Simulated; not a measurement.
# NiMn3N, r2SCAN: a self-consistent calculation at fixed positions

Program: an electronic-structure code (development build), plane waves with its own PAW datasets. The cell is strained, with displaced atoms. It was generated, and needn't be a real material.

## Input

Lengths are in Å, energies in eV and positions fractional. Keys for the starting density, mixing and convergence are left out.

```yaml
crystal:
  lattice:
    - [3.888951, 0.024451, -0.046768]
    - [0.024451, 3.895187, 0.023143]
    - [-0.046768, 0.023143, 4.021404]
  atoms:
    - { symbol: Ni, position: [0.982914, 0.001534, 0.986363] }
    - { symbol: Mn, position: [0.032817, 0.480013, 0.477042] }
    - { symbol: Mn, position: [0.477827, 0.05993, 0.511367] }
    - { symbol: Mn, position: [0.502362, 0.523288, 0.991791] }
    - { symbol: "N", position: [0.487688, 0.481565, 0.489583] }
kpoints:
  mp_grid: { grid: [5, 5, 5], shift: [0.5, 0.0, 0.5] }
magnetization:
  spin_polarized: false
scf:
  occupations: { method: fermi_dirac }
  lower_state_search: "off"
hamiltonian:
  pseudopotentials: { kind: paw }
  xc: r2scan
basis:
  ecutwfc: 500
```

## Result

- Free energy: -17938.8474 eV per cell, -3587.7695 eV per atom (its zero depends on the PAW datasets)
- Energy extrapolated to zero smearing: -17938.7138 eV per cell
- Valence electrons: 68
- k-points at the start of the run: 63
- Spin: not polarised

Electrons near each atom are the smooth valence density's integral over a sphere (radii in Å: Ni 1.38, Mn 1.40, N 1.02). The spheres may overlap, only waves up to 11 Å⁻¹ are summed, and the values aren't ionic charges.

| Atom | Electrons |
|---|---|
| Ni 1 | 17.41 |
| Mn 2 | 15.05 |
| Mn 3 | 15.33 |
| Mn 4 | 14.67 |
| N 5 | 5.38 |

Long-wave Fourier components of the smooth valence density, as the integral over the cell of the density times exp(-iG·r), in electrons:

| h k l | d, Å | Re | Im |
|---|---|---|---|
| 0 0 1 | 4.020 | -0.58 | 0.80 |
| 0 1 0 | 3.895 | -1.20 | -4.79 |
| 1 0 0 | 3.888 | -0.81 | -2.63 |
| 1 0 -1 | 2.829 | 6.76 | 6.59 |
| 0 1 1 | 2.814 | 6.93 | 9.59 |
| 0 1 -1 | 2.781 | 6.89 | 3.72 |
| 1 1 0 | 2.769 | 6.36 | 3.50 |
| 1 0 1 | 2.762 | 6.00 | 3.91 |
| 1 -1 0 | 2.734 | 7.91 | 1.02 |
| 1 1 -1 | 2.290 | 33.9 | -5.32 |
| 1 -1 -1 | 2.288 | 32.0 | 2.13 |
| 1 1 1 | 2.272 | 33.6 | -1.55 |
| 1 -1 1 | 2.235 | 32.4 | 5.76 |
| 0 0 2 | 2.010 | 34.6 | 3.91 |

This state isn't known to be the ground state. Spin polarisation was switched off, and a magnetic state may lie much lower.
